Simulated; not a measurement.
# Bi2O2Cl2, a composed functional: a self-consistent calculation at fixed positions

Program: an electronic-structure code (development build), plane waves with its own PAW datasets. The cell matches entry 9009162 of the Crystallography Open Database, at 1.025 times its volume per atom.

## Input

Lengths are in Å, energies in eV and positions fractional. Keys for the starting density, mixing and convergence are left out.

```yaml
crystal:
  lattice:
    - [3.92279994, 0.0, 0.0]
    - [0.0, 3.92279994, 0.0]
    - [0.0, 0.0, 7.42922456]
  atoms:
    - { symbol: Bi, position: [0.0, 0.5, 0.17] }
    - { symbol: Bi, position: [0.5, 0.0, 0.83] }
    - { symbol: O, position: [0.0, 0.0, 0.0] }
    - { symbol: O, position: [0.5, 0.5, 0.0] }
    - { symbol: Cl, position: [0.0, 0.5, 0.645] }
    - { symbol: Cl, position: [0.5, 0.0, 0.355] }
kpoints:
  mp_grid: { grid: [5, 5, 3], shift: [0.0, 0.0, 0.0] }
magnetization:
  spin_polarized: false
scf:
  occupations: { method: fermi_dirac, width: 0.0551 }
  lower_state_search: "off"
hamiltonian:
  pseudopotentials: { kind: paw }
  xc: { exchange: slater, correlation: none }
basis:
  ecutwfc: 420
```

## Result

- Free energy: -26794.0705 eV per cell, -4465.6784 eV per atom (its zero depends on the PAW datasets)
- Energy extrapolated to zero smearing: -26794.0705 eV per cell
- Valence electrons: 56
- k-points at the start of the run: 12
- Spin: not polarised

Electrons near each atom are the smooth valence density's integral over a sphere (radii in Å: Bi 1.40, O 0.95, Cl 1.28). The spheres may overlap, only waves up to 11 Å⁻¹ are summed, and the values aren't ionic charges.

| Atom | Electrons |
|---|---|
| Bi 1 | 12.59 |
| Bi 2 | 12.59 |
| O 3 | 5.59 |
| O 4 | 5.59 |
| Cl 5 | 6.11 |
| Cl 6 | 6.11 |

Long-wave Fourier components of the smooth valence density, as its integral over the cell times exp(-iG·r), in electrons:

| h k l | d, Å | Re | Im |
|---|---|---|---|
| 0 0 1 | 7.429 | 16.4 | 0.00 |
| 0 0 2 | 3.715 | -2.43 | 0.00 |
| 0 1 1 | 3.469 | 0.00 | 9.04 |
| 0 1 -1 | 3.469 | 0.00 | -9.04 |
| 1 0 1 | 3.469 | 0.00 | -9.04 |
| 1 0 -1 | 3.469 | 0.00 | 9.04 |
| 1 1 0 | 2.774 | -12.0 | 0.00 |
| 1 -1 0 | 2.774 | -12.0 | 0.00 |
| 0 1 2 | 2.697 | 0.00 | 17.3 |
| 0 1 -2 | 2.697 | 0.00 | -17.3 |
| 1 0 2 | 2.697 | 0.00 | -17.3 |
| 1 0 -2 | 2.697 | 0.00 | 17.3 |
| 1 1 1 | 2.599 | 4.96 | 0.00 |
| 1 1 -1 | 2.599 | 4.96 | 0.00 |

This state isn't known to be the ground state.
